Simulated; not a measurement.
# C8Sc6Rh2, LDA: a self-consistent calculation at fixed positions

Program: an electronic-structure code (development build), plane waves with its own PAW datasets. The cell matches entry 1536110 of the Crystallography Open Database, at 0.976 times its volume per atom.

## Input

Lengths are in Å, energies in eV and positions fractional. Keys for the starting density, mixing and convergence are left out.

```yaml
crystal:
  lattice:
    - [5.557076, 0.0, 0.0]
    - [2.778538, -6.080284, 0.0]
    - [1.539198, 0.0, -5.339658]
  atoms:
    - { symbol: C, position: [0.2888, 0.2596, 0.9222] }
    - { symbol: C, position: [0.4516, 0.2596, 0.0778] }
    - { symbol: C, position: [0.7112, 0.7404, 0.0778] }
    - { symbol: C, position: [0.5484, 0.7404, 0.9222] }
    - { symbol: Sc, position: [0.3101, 0.3798, 0.5] }
    - { symbol: Sc, position: [0.6899, 0.6202, 0.5] }
    - { symbol: Sc, position: [0.7575, 0.0, 0.7575] }
    - { symbol: Sc, position: [0.2425, 0.0, 0.2425] }
    - { symbol: C, position: [0.0494, 0.742, 0.4205] }
    - { symbol: C, position: [0.2086, 0.742, 0.5795] }
    - { symbol: C, position: [0.9506, 0.258, 0.5795] }
    - { symbol: C, position: [0.7914, 0.258, 0.4205] }
    - { symbol: Rh, position: [0.26674, 0.0, 0.73315] }
    - { symbol: Rh, position: [0.73326, 0.0, 0.26685] }
    - { symbol: Sc, position: [0.18895, 0.6221, 0.0] }
    - { symbol: Sc, position: [0.81105, 0.3779, 0.0] }
kpoints:
  mp_grid: { grid: [4, 3, 4], shift: [0.5, 0.5, 0.0] }
magnetization:
  spin_polarized: false
scf:
  occupations: { method: fermi_dirac }
  lower_state_search: "off"
hamiltonian:
  pseudopotentials: { kind: paw }
  xc: lda
basis:
  ecutwfc: 420
```

## Result

- Free energy: -27045.0972 eV per cell, -1690.3186 eV per atom (its zero depends on the PAW datasets)
- Energy extrapolated to zero smearing: -27045.0207 eV per cell
- Valence electrons: 132
- k-points at the start of the run: 24
- Spin: not polarised

Electrons near each atom are the smooth valence density's integral over a sphere (radii in Å: C 1.06, Sc 1.40, Rh 1.40). The spheres may overlap, only waves up to 11 Å⁻¹ are summed, and the values aren't ionic charges.

| Atom | Electrons |
|---|---|
| C 1 | 4.16 |
| C 2 | 4.16 |
| C 3 | 4.16 |
| C 4 | 4.16 |
| Sc 5 | 9.96 |
| Sc 6 | 9.96 |
| Sc 7 | 10.03 |
| Sc 8 | 10.03 |
| C 9 | 4.17 |
| C 10 | 4.17 |
| C 11 | 4.17 |
| C 12 | 4.17 |
| Rh 13 | 16.67 |
| Rh 14 | 16.67 |
| Sc 15 | 9.95 |
| Sc 16 | 9.95 |

Long-wave Fourier components of the smooth valence density, as its integral over the cell times exp(-iG·r), in electrons:

| h k l | d, Å | Re | Im |
|---|---|---|---|
| 0 1 0 | 6.080 | 20.1 | 0.00 |
| 0 0 1 | 5.340 | -2.14 | 0.00 |
| 1 0 0 | 4.889 | -1.95 | 0.00 |
| 1 1 0 | 4.889 | -1.95 | 0.00 |
| 1 0 1 | 4.171 | 13.6 | 0.00 |
| 1 1 1 | 4.171 | 13.6 | 0.00 |
| 0 1 1 | 4.012 | -1.99 | 0.00 |
| 0 1 -1 | 4.012 | -1.99 | 0.00 |
| 1 2 0 | 3.229 | -1.81 | 0.00 |
| 1 -1 0 | 3.229 | -1.81 | 0.00 |
| 1 0 -1 | 3.222 | -12.4 | 0.00 |
| 1 1 -1 | 3.222 | -12.4 | 0.00 |
| 0 2 0 | 3.040 | 16.9 | 0.00 |
| 1 2 1 | 2.994 | -6.72 | 0.00 |

This state isn't known to be the ground state.
